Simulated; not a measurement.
# Na2O8Fe2La2, r2SCAN: a self-consistent calculation at fixed positions

Program: an electronic-structure code (development build), plane waves with its own PAW datasets. The cell is a known structure type with other elements put in, at an estimated volume. It was generated, and needn't be a real material.

## Input

Lengths are in Å, energies in eV and positions fractional. Keys for the starting density, mixing and convergence are left out.

```yaml
crystal:
  lattice:
    - [2.95556698, 4.6678788, 0.0]
    - [2.95556698, -4.6678788, 0.0]
    - [0.0, 0.0, -7.18616265]
  atoms:
    - { symbol: Na, position: [0.5, 0.5, 0.0] }
    - { symbol: Na, position: [0.5, 0.5, 0.5] }
    - { symbol: O, position: [0.25, 0.75, 0.44] }
    - { symbol: O, position: [0.75, 0.25, 0.94] }
    - { symbol: O, position: [0.75, 0.25, 0.56] }
    - { symbol: O, position: [0.25, 0.75, 0.06] }
    - { symbol: O, position: [0.71, 0.82, 0.75] }
    - { symbol: O, position: [0.29, 0.18, 0.25] }
    - { symbol: O, position: [0.82, 0.71, 0.25] }
    - { symbol: O, position: [0.18, 0.29, 0.75] }
    - { symbol: Fe, position: [0.848, 0.152, 0.75] }
    - { symbol: Fe, position: [0.152, 0.848, 0.25] }
    - { symbol: La, position: [0.17, 0.83, 0.75] }
    - { symbol: La, position: [0.83, 0.17, 0.25] }
kpoints:
  mp_grid: { grid: [4, 4, 3], shift: [0.5, 0.5, 0.5] }
magnetization:
  spin_polarized: false
scf:
  occupations: { method: gaussian, width: 0.0159 }
  lower_state_search: "off"
hamiltonian:
  pseudopotentials: { kind: paw }
  xc: r2scan
basis:
  ecutwfc: 500
```

## Result

- Free energy: -29034.5318 eV per cell, -2073.8951 eV per atom (its zero depends on the PAW datasets)
- Energy extrapolated to zero smearing: -29034.5318 eV per cell
- Valence electrons: 120
- k-points at the start of the run: 12
- Spin: not polarised

Electrons near each atom are the smooth valence density's integral over a sphere (radii in Å: Na 1.40, O 0.95, Fe 1.40, La 1.40). The spheres may overlap, only waves up to 11 Å⁻¹ are summed, and the values aren't ionic charges.

| Atom | Electrons |
|---|---|
| Na 1 | 8.39 |
| Na 2 | 8.39 |
| O 3 | 5.80 |
| O 4 | 5.80 |
| O 5 | 5.80 |
| O 6 | 5.80 |
| O 7 | 5.77 |
| O 8 | 5.77 |
| O 9 | 5.77 |
| O 10 | 5.77 |
| Fe 11 | 19.12 |
| Fe 12 | 19.12 |
| La 13 | 8.15 |
| La 14 | 8.15 |

Long-wave Fourier components of the smooth valence density, as its integral over the cell times exp(-iG·r), in electrons:

| h k l | d, Å | Re | Im |
|---|---|---|---|
| 0 1 0 | 4.994 | 9.02 | 0.00 |
| 1 0 0 | 4.994 | 9.02 | 0.00 |
| 1 -1 0 | 4.668 | -5.83 | 0.00 |
| 0 1 1 | 4.101 | 18.9 | 0.00 |
| 0 1 -1 | 4.101 | -18.9 | 0.00 |
| 1 0 1 | 4.101 | -18.9 | 0.00 |
| 1 0 -1 | 4.101 | 18.9 | 0.00 |
| 1 -1 1 | 3.914 | -27.5 | 0.00 |
| 1 -1 -1 | 3.914 | 27.5 | 0.00 |
| 0 0 2 | 3.593 | -25.9 | 0.00 |
| 1 1 0 | 2.956 | 43.7 | 0.00 |
| 0 1 2 | 2.917 | -31.4 | 0.00 |
| 0 1 -2 | 2.917 | -31.4 | 0.00 |
| 1 0 2 | 2.917 | -31.4 | 0.00 |

This state isn't known to be the ground state.
